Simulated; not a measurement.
# Al4Th2, r2SCAN: a self-consistent calculation at fixed positions

Program: an electronic-structure code (development build), plane waves with its own PAW datasets. The cell is strained, with displaced atoms. It was generated, and needn't be a real material.

## Input

Lengths are in Å, energies in eV and positions fractional. Keys for the starting density, mixing and convergence are left out.

```yaml
crystal:
  lattice:
    - [4.551558, 0.12566, 0.05346]
    - [-2.116247, 3.632892, 4.010928]
    - [2.217661, -3.76302, 4.183201]
  atoms:
    - { symbol: Al, position: [0.350779, 0.064819, 0.453924] }
    - { symbol: Al, position: [0.354653, 0.566793, 0.914223] }
    - { symbol: Al, position: [0.662466, 0.401589, 0.028815] }
    - { symbol: Al, position: [0.68211, 0.925643, 0.614195] }
    - { symbol: Th, position: [0.937651, 0.977665, 0.982538] }
    - { symbol: Th, position: [0.968317, 0.512754, 0.513538] }
kpoints:
  mp_grid: { grid: [5, 4, 3], shift: [0.5, 0.0, 0.5] }
magnetization:
  spin_polarized: false
scf:
  occupations: { method: fermi_dirac, width: 0.0415 }
  lower_state_search: "off"
hamiltonian:
  pseudopotentials: { kind: paw }
  xc: r2scan
basis:
  ecutwfc: 500
```

## Result

- Free energy: -28651.6579 eV per cell, -4775.2763 eV per atom (its zero depends on the PAW datasets)
- Energy extrapolated to zero smearing: -28651.6505 eV per cell
- Valence electrons: 36
- k-points at the start of the run: 31
- Spin: not polarised

Electrons near each atom are the smooth valence density's integral over a sphere (radii in Å: Al 1.40, Th 1.40). The spheres may overlap, only waves up to 11 Å⁻¹ are summed, and the values aren't ionic charges.

| Atom | Electrons |
|---|---|
| Al 1 | 2.21 |
| Al 2 | 2.38 |
| Al 3 | 2.31 |
| Al 4 | 2.39 |
| Th 5 | 8.54 |
| Th 6 | 8.50 |

Long-wave Fourier components of the smooth valence density, as the integral over the cell of the density times exp(-iG·r), in electrons:

| h k l | d, Å | Re | Im |
|---|---|---|---|
| 0 0 1 | 5.627 | 0.25 | 3.11 |
| 0 1 0 | 5.447 | 0.10 | 1.62 |
| 0 1 1 | 4.095 | 7.26 | 0.29 |
| 1 0 1 | 4.018 | -1.32 | 2.20 |
| 1 0 0 | 3.990 | 8.73 | 3.79 |
| 1 -1 0 | 3.932 | 0.07 | -0.16 |
| 1 -1 1 | 3.793 | 9.35 | 3.43 |
| 0 1 -1 | 3.755 | 8.37 | -0.01 |
| 1 1 1 | 2.865 | 6.91 | 2.06 |
| 1 -1 -1 | 2.851 | 7.10 | 1.51 |
| 1 0 2 | 2.837 | 6.20 | 1.77 |
| 0 0 2 | 2.814 | 7.11 | 0.17 |
| 1 0 -1 | 2.808 | 0.10 | 0.17 |
| 1 1 0 | 2.792 | -0.29 | 1.21 |

This state isn't known to be the ground state.
